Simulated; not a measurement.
# La2Ge4Si2Li, a composed functional: a self-consistent calculation at fixed positions

Program: an electronic-structure code (development build), plane waves with its own PAW datasets. The cell is strained, with displaced atoms. It was generated, and needn't be a real material.

## Input

Lengths are in Å, energies in eV and positions fractional. Keys for the starting density, mixing and convergence are left out.

```yaml
crystal:
  lattice:
    - [4.140425, -0.0664, 0.113604]
    - [2.238907, -10.826893, 0.414591]
    - [-0.119747, 0.148446, -4.37015]
  atoms:
    - { symbol: La, position: [0.128721, 0.669158, 0.012037] }
    - { symbol: La, position: [0.847977, 0.324884, 0.994335] }
    - { symbol: Ge, position: [0.042841, 0.892813, 0.516964] }
    - { symbol: Ge, position: [0.902305, 0.106417, 0.47502] }
    - { symbol: Ge, position: [0.416017, 0.11045, 0.022009] }
    - { symbol: Ge, position: [0.535072, 0.900749, 0.984227] }
    - { symbol: Si, position: [0.293576, 0.44297, 0.489145] }
    - { symbol: Si, position: [0.696364, 0.58358, 0.510315] }
    - { symbol: Li, position: [0.99469, 0.998666, 0.991249] }
kpoints:
  mp_grid: { grid: [3, 1, 3], shift: [0, 0, 0] }
magnetization:
  spin_polarized: false
scf:
  occupations: { method: gaussian, width: 0.015 }
hamiltonian:
  pseudopotentials: { kind: paw }
  xc: { exchange: pbesol, correlation: pbesol, exx: { coeff: 0.213 } }
basis:
  ecutwfc: 420
```

## Result

The hybrid ran on the mesh above. Its free energy and density were then corrected to a 5×2×4 mesh, by adding the change that a PBEsol run showed between the two meshes.

- Free energy: -30885.1214 eV per cell, -3431.6802 eV per atom (its zero depends on the PAW datasets)
- Valence electrons: 89
- k-points at the start of the run: 5
- Spin: not polarised

Electrons near each atom are the smooth valence density's integral over a sphere (radii in Å: La 1.40, Ge 1.40, Si 1.40, Li 1.40). The spheres may overlap, only waves up to 11 Å⁻¹ are summed, and the values aren't ionic charges.

| Atom | Electrons |
|---|---|
| La 1 | 8.18 |
| La 2 | 8.14 |
| Ge 3 | 12.96 |
| Ge 4 | 12.98 |
| Ge 5 | 13.10 |
| Ge 6 | 13.06 |
| Si 7 | 3.18 |
| Si 8 | 3.20 |
| Li 9 | 3.80 |

Long-wave Fourier components of the smooth valence density, as its integral over the cell times exp(-iG·r), in electrons:

| h k l | d, Å | Re | Im |
|---|---|---|---|
| 0 1 0 | 10.772 | 29.4 | -0.30 |
| 0 2 0 | 5.386 | 8.88 | -1.27 |
| 0 0 1 | 4.358 | 10.9 | -1.16 |
| 0 1 -1 | 4.136 | 3.41 | -0.63 |
| 1 1 0 | 4.082 | 6.34 | 1.82 |
| 1 0 0 | 4.039 | 7.87 | 0.83 |
| 0 1 1 | 3.951 | -2.57 | -1.50 |
| 1 2 0 | 3.629 | -5.80 | -0.05 |
| 0 3 0 | 3.591 | -5.96 | 1.66 |
| 1 -1 0 | 3.539 | -6.88 | -0.69 |
| 0 2 -1 | 3.502 | 0.50 | -0.40 |
| 0 2 1 | 3.284 | -9.38 | -0.17 |
| 1 1 -1 | 3.081 | -32.5 | -5.14 |
| 1 3 0 | 3.027 | 4.93 | 1.13 |

This state isn't known to be the ground state.
